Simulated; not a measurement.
# Hg2Lu2, r2SCAN: a self-consistent calculation at fixed positions

Program: an electronic-structure code (development build), plane waves with its own PAW datasets. The cell is strained, with displaced atoms. It was generated, and needn't be a real material.

## Input

Lengths are in Å, energies in eV and positions fractional. Keys for the starting density, mixing and convergence are left out.

```yaml
crystal:
  lattice:
    - [7.037823, 0.082451, -0.096897]
    - [0.041226, 3.462896, -0.02759]
    - [-0.048449, -0.02759, 3.511433]
  atoms:
    - { symbol: Hg, position: [0.003432, 0.98721, 0.973227] }
    - { symbol: Hg, position: [0.499451, 0.998622, 0.991504] }
    - { symbol: Lu, position: [0.27744, 0.449178, 0.546658] }
    - { symbol: Lu, position: [0.756315, 0.484792, 0.49641] }
kpoints:
  mp_grid: { grid: [3, 5, 5], shift: [0.5, 0.5, 0.5] }
magnetization:
  spin_polarized: false
scf:
  occupations: { method: fermi_dirac, width: 0.0164 }
  lower_state_search: "off"
hamiltonian:
  pseudopotentials: { kind: paw }
  xc: r2scan
basis:
  ecutwfc: 500
```

## Result

- Free energy: -57144.5269 eV per cell, -14286.1317 eV per atom (its zero depends on the PAW datasets)
- Energy extrapolated to zero smearing: -57144.5251 eV per cell
- Valence electrons: 90
- k-points at the start of the run: 38
- Spin: not polarised

Electrons near each atom are the smooth valence density's integral over a sphere (radii in Å: Hg 1.40, Lu 1.40). The spheres may overlap, only waves up to 11 Å⁻¹ are summed, and the values aren't ionic charges.

| Atom | Electrons |
|---|---|
| Hg 1 | 18.83 |
| Hg 2 | 18.94 |
| Lu 3 | 22.95 |
| Lu 4 | 22.89 |

Long-wave Fourier components of the smooth valence density, as its integral over the cell times exp(-iG·r), in electrons:

| h k l | d, Å | Re | Im |
|---|---|---|---|
| 1 0 0 | 7.034 | -3.01 | -0.14 |
| 2 0 0 | 3.517 | -7.92 | 7.31 |
| 0 0 1 | 3.510 | -8.54 | 8.12 |
| 0 1 0 | 3.462 | -8.13 | -6.36 |
| 1 0 -1 | 3.176 | -3.46 | -1.91 |
| 1 1 0 | 3.135 | -1.61 | 0.46 |
| 1 0 1 | 3.107 | 7.46 | -0.71 |
| 1 -1 0 | 3.078 | 5.82 | -3.15 |
| 2 0 -1 | 2.519 | 51.3 | -5.04 |
| 2 1 0 | 2.497 | 51.2 | 0.41 |
| 0 1 -1 | 2.484 | 48.1 | 8.41 |
| 2 0 1 | 2.451 | 47.3 | -7.87 |
| 0 1 1 | 2.446 | 49.8 | 5.29 |
| 2 -1 0 | 2.439 | 46.6 | -13.0 |

This state isn't known to be the ground state.
